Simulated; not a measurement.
# V2Cl2O2, PBE: a self-consistent calculation at fixed positions

Program: an electronic-structure code (development build), plane waves with its own PAW datasets. The cell is strained, with displaced atoms. It was generated, and needn't be a real material.

## Input

Lengths are in Å, energies in eV and positions fractional. Keys for the starting density, mixing and convergence are left out.

```yaml
crystal:
  lattice:
    - [3.771875, -0.055516, 0.011848]
    - [-0.048466, 3.300938, -0.023814]
    - [0.024792, -0.057082, 8.012276]
  atoms:
    - { symbol: V, position: [0.026103, 0.479448, 0.126371] }
    - { symbol: V, position: [0.487294, 0.980292, 0.894362] }
    - { symbol: Cl, position: [0.9803, 0.047292, 0.32737] }
    - { symbol: Cl, position: [0.471966, 0.511051, 0.688614] }
    - { symbol: O, position: [0.989099, 0.008111, 0.937091] }
    - { symbol: O, position: [0.526161, 0.475255, 0.055372] }
kpoints:
  mp_grid: { grid: [5, 6, 3], shift: [0.5, 0.5, 0.5] }
magnetization:
  spin_polarized: true
scf:
  occupations: { method: fermi_dirac }
hamiltonian:
  pseudopotentials: { kind: paw }
  xc: pbe
total_charge: -1
basis:
  ecutwfc: 420
```

## Result

- Free energy: -9115.9873 eV per cell, -1519.3312 eV per atom (its zero depends on the PAW datasets)
- Energy extrapolated to zero smearing: -9115.9370 eV per cell
- Valence electrons: 53
- k-points at the start of the run: 45
- Spin: collinear
- Total spin moment of the cell: about 5.0 μB

Electrons near each atom are the smooth valence density's integral over a sphere (radii in Å: V 1.40, Cl 1.28, O 0.95). The spheres may overlap, only waves up to 11 Å⁻¹ are summed, and the values aren't ionic charges. The spin moments are the program's own, from other spheres that don't overlap.

| Atom | Electrons | Spin moment, μB |
|---|---|---|
| V 1 | 12.77 | 1.83 |
| V 2 | 12.98 | 1.66 |
| Cl 3 | 6.42 | 0.02 |
| Cl 4 | 6.41 | 0.02 |
| O 5 | 5.78 | 0.00 |
| O 6 | 5.80 | 0.02 |

Long-wave Fourier components of the smooth valence density, as its integral over the cell times exp(-iG·r), in electrons:

| h k l | d, Å | Re | Im |
|---|---|---|---|
| 0 0 1 | 8.011 | 23.3 | -0.62 |
| 0 0 2 | 4.006 | 3.59 | 0.65 |
| 1 0 0 | 3.771 | 0.01 | -1.39 |
| 1 0 1 | 3.419 | -0.60 | -16.4 |
| 1 0 -1 | 3.404 | -1.90 | 15.3 |
| 0 1 0 | 3.300 | -0.13 | -1.94 |
| 0 1 -1 | 3.066 | 3.25 | -8.45 |
| 0 1 1 | 3.036 | -2.34 | 7.59 |
| 1 0 2 | 2.754 | -2.95 | -4.27 |
| 1 0 -2 | 2.737 | -0.73 | 5.85 |
| 0 0 3 | 2.671 | 0.49 | 1.11 |
| 0 1 -2 | 2.565 | 3.49 | -24.1 |
| 0 1 2 | 2.529 | 0.80 | 23.5 |
| 1 -1 0 | 2.520 | -1.70 | 3.42 |

This state isn't known to be the ground state.
